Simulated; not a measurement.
# Pd3LuBS2F2Gd2, r2SCAN: a self-consistent calculation at fixed positions

Program: an electronic-structure code (development build), plane waves with its own PAW datasets. The cell is a stack of two films. It was generated, and needn't be a real material.

## Input

Lengths are in Å, energies in eV and positions fractional. Keys for the starting density, mixing and convergence are left out.

```yaml
crystal:
  lattice:
    - [3.904724, -0.010742, 0.02625]
    - [0.010742, -3.849069, -0.00095]
    - [0.078651, 0.002846, 11.578656]
  atoms:
    - { symbol: Pd, position: [0.699028, 0.284577, 0.094542] }
    - { symbol: Pd, position: [0.196643, 0.788362, 0.094395] }
    - { symbol: Pd, position: [0.702084, 0.775596, 0.275715] }
    - { symbol: Lu, position: [0.199706, 0.291626, 0.276454] }
    - { symbol: B, position: [0.706079, 0.788357, 0.091201] }
    - { symbol: S, position: [0.648702, 0.429898, 0.701485] }
    - { symbol: S, position: [0.138993, 0.940901, 0.546001] }
    - { symbol: F, position: [0.144898, 0.42815, 0.894703] }
    - { symbol: F, position: [0.644103, 0.933108, 0.893553] }
    - { symbol: Gd, position: [0.64791, 0.434854, 0.480595] }
    - { symbol: Gd, position: [0.1449, 0.933435, 0.774853] }
kpoints:
  mp_grid: { grid: [5, 5, 2], shift: [0.0, 0.0, 0.5] }
magnetization:
  spin_polarized: false
scf:
  occupations: { method: fermi_dirac, width: 0.0743 }
  lower_state_search: standard
hamiltonian:
  pseudopotentials: { kind: paw }
  xc: r2scan
basis:
  ecutwfc: 500
```

## Result

- Free energy: -57974.4534 eV per cell, -5270.4049 eV per atom (its zero depends on the PAW datasets)
- Energy extrapolated to zero smearing: -57974.3659 eV per cell
- Valence electrons: 144
- k-points at the start of the run: 25
- Spin: not polarised

Electrons near each atom are the smooth valence density's integral over a sphere (radii in Å: Pd 1.40, Lu 1.40, B 1.15, S 1.32, F 0.96, Gd 1.40). The spheres may overlap, only waves up to 11 Å⁻¹ are summed, and the values aren't ionic charges.

| Atom | Electrons |
|---|---|
| Pd 1 | 17.83 |
| Pd 2 | 17.81 |
| Pd 3 | 17.72 |
| Lu 4 | 23.10 |
| B 5 | 3.73 |
| S 6 | 5.46 |
| S 7 | 5.44 |
| F 8 | 6.72 |
| F 9 | 6.71 |
| Gd 10 | 16.01 |
| Gd 11 | 15.75 |

Long-wave Fourier components of the smooth valence density, as its integral over the cell times exp(-iG·r), in electrons:

| h k l | d, Å | Re | Im |
|---|---|---|---|
| 0 0 1 | 11.578 | 13.8 | -31.6 |
| 0 0 2 | 5.789 | -19.6 | -3.64 |
| 1 0 0 | 3.904 | 1.90 | -3.12 |
| 0 0 3 | 3.859 | -12.3 | -3.22 |
| 0 1 0 | 3.849 | -2.08 | -3.92 |
| 1 0 1 | 3.715 | 10.8 | -2.11 |
| 1 0 -1 | 3.685 | 1.92 | -12.3 |
| 0 1 -1 | 3.653 | 20.1 | -5.71 |
| 0 1 1 | 3.652 | 3.14 | 19.3 |
| 1 0 2 | 3.257 | -8.03 | 19.8 |
| 1 0 -2 | 3.217 | -15.4 | 17.3 |
| 0 1 -2 | 3.206 | -14.9 | -0.56 |
| 0 1 2 | 3.204 | -9.59 | -1.99 |
| 0 0 4 | 2.894 | 14.3 | -29.7 |

This state isn't known to be the ground state.
